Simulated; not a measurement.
# C2Ni2Ce, r2SCAN: a self-consistent calculation at fixed positions

Program: an electronic-structure code (development build), plane waves with its own PAW datasets. The cell is a known structure type with other elements put in, at an estimated volume. It was generated, and needn't be a real material.

## Input

Lengths are in Å, energies in eV and positions fractional. Keys for the starting density, mixing and convergence are left out.

```yaml
crystal:
  lattice:
    - [0.0, 3.746814, 0.0]
    - [3.746814, 0.0, 0.0]
    - [1.873407, 1.873407, -4.44789]
  atoms:
    - { symbol: C, position: [0.371, 0.371, 0.258] }
    - { symbol: C, position: [0.629, 0.629, 0.742] }
    - { symbol: Ni, position: [0.75, 0.25, 0.5] }
    - { symbol: Ni, position: [0.25, 0.75, 0.5] }
    - { symbol: Ce, position: [0.0, 0.0, 0.0] }
kpoints:
  mp_grid: { grid: [5, 5, 4], shift: [0.5, 0.5, 0.0] }
magnetization:
  spin_polarized: false
scf:
  occupations: { method: fermi_dirac, width: 0.1441 }
  lower_state_search: standard
hamiltonian:
  pseudopotentials: { kind: paw }
  xc: r2scan
basis:
  ecutwfc: 500
```

## Result

- Free energy: -18782.4540 eV per cell, -3756.4908 eV per atom (its zero depends on the PAW datasets)
- Energy extrapolated to zero smearing: -18782.2482 eV per cell
- Valence electrons: 56
- k-points at the start of the run: 33
- Spin: not polarised

Electrons near each atom are the smooth valence density's integral over a sphere (radii in Å: C 1.06, Ni 1.38, Ce 1.40). The spheres may overlap, only waves up to 11 Å⁻¹ are summed, and the values aren't ionic charges.

| Atom | Electrons |
|---|---|
| C 1 | 3.53 |
| C 2 | 3.53 |
| Ni 3 | 18.03 |
| Ni 4 | 18.03 |
| Ce 5 | 9.33 |

Long-wave Fourier components of the smooth valence density, as its integral over the cell times exp(-iG·r), in electrons:

| h k l | d, Å | Re | Im |
|---|---|---|---|
| 0 0 1 | 4.448 | -24.2 | 0.00 |
| 0 1 0 | 3.453 | 1.96 | 0.00 |
| 0 1 1 | 3.453 | 1.96 | 0.00 |
| 1 0 0 | 3.453 | 1.96 | 0.00 |
| 1 0 1 | 3.453 | 1.96 | 0.00 |
| 1 1 1 | 2.649 | -18.1 | 0.00 |
| 1 -1 0 | 2.649 | -18.1 | 0.00 |
| 0 1 2 | 2.325 | 4.94 | 0.00 |
| 0 1 -1 | 2.325 | 4.94 | 0.00 |
| 1 0 2 | 2.325 | 4.94 | 0.00 |
| 1 0 -1 | 2.325 | 4.94 | 0.00 |
| 1 1 0 | 2.276 | 25.4 | 0.00 |
| 1 1 2 | 2.276 | 25.4 | 0.00 |
| 1 -1 1 | 2.276 | 25.4 | 0.00 |

This state isn't known to be the ground state.
